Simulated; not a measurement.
# Ru2B2Tb, revPBE +U: a self-consistent calculation at fixed positions

Program: an electronic-structure code (development build), plane waves with its own PAW datasets. The cell is a known structure type with other elements put in, at an estimated volume. It was generated, and needn't be a real material.

## Input

Lengths are in Å, energies in eV and positions fractional. Keys for the starting density, mixing and convergence are left out.

```yaml
crystal:
  lattice:
    - [0.0, 3.839801, 0.0]
    - [3.839801, 0.0, 0.0]
    - [1.9199, 1.9199, -4.493072]
  atoms:
    - { symbol: Ru, position: [0.75, 0.25, 0.5] }
    - { symbol: Ru, position: [0.25, 0.75, 0.5] }
    - { symbol: B, position: [0.3684, 0.3684, 0.2632] }
    - { symbol: B, position: [0.6316, 0.6316, 0.7368] }
    - { symbol: Tb, position: [0.0, 0.0, 0.0] }
kpoints:
  mp_grid: { grid: [5, 5, 4], shift: [0.0, 0.0, 0.5] }
magnetization:
  spin_polarized: false
scf:
  occupations: { method: cold, width: 0.0297 }
hamiltonian:
  pseudopotentials: { kind: paw }
  xc: revpbe
  hubbard:
    projectors: all-electron-ortho-atomic
    sites:
      - { species: Ru, l: d, u_eff: 0.93 }
      - { species: Tb, l: f, u_eff: 2.39 }
basis:
  ecutwfc: 420
```

## Result

- Free energy: -22026.4219 eV per cell, -4405.2844 eV per atom (its zero depends on the PAW datasets)
- Energy extrapolated to zero smearing: -22026.4220 eV per cell
- Valence electrons: 57
- k-points at the start of the run: 50 (the crystal's symmetry wasn't imposed)
- Spin: not polarised

Electrons near each atom are the smooth valence density's integral over a sphere (radii in Å: Ru 1.40, B 1.15, Tb 1.40). The spheres may overlap, only waves up to 11 Å⁻¹ are summed, and the values aren't ionic charges.

| Atom | Electrons |
|---|---|
| Ru 1 | 15.64 |
| Ru 2 | 15.64 |
| B 3 | 2.92 |
| B 4 | 2.92 |
| Tb 5 | 16.94 |

Eigenvalues of the Hubbard occupation matrices (for one spin):

- Ru 1 4d: 0.68 0.69 0.74 0.75 0.76
- Ru 2 4d: 0.68 0.69 0.74 0.75 0.76
- Tb 5 4f: 0.03 0.04 0.13 0.99 0.99 1.00 1.00

Long-wave Fourier components of the smooth valence density, as the integral over the cell of the density times exp(-iG·r), in electrons:

| h k l | d, Å | Re | Im |
|---|---|---|---|
| 0 0 1 | 4.493 | -10.9 | 0.00 |
| 0 1 0 | 3.531 | 10.7 | 0.00 |
| 1 0 0 | 3.531 | 10.7 | 0.00 |
| 0 1 1 | 3.531 | 10.7 | 0.00 |
| 1 0 1 | 3.531 | 10.7 | 0.00 |
| 1 -1 0 | 2.715 | -4.59 | 0.00 |
| 1 1 1 | 2.715 | -4.58 | 0.00 |
| 0 1 -1 | 2.362 | 10.7 | 0.00 |
| 1 0 -1 | 2.362 | 10.7 | 0.00 |
| 0 1 2 | 2.362 | 10.7 | 0.00 |
| 1 0 2 | 2.362 | 10.7 | 0.00 |
| 1 1 0 | 2.324 | 23.5 | 0.00 |
| 1 -1 1 | 2.324 | 23.5 | 0.00 |
| 1 -1 -1 | 2.324 | 23.5 | 0.00 |

This state isn't known to be the ground state. Spin polarisation was switched off, and a magnetic state may lie much lower.
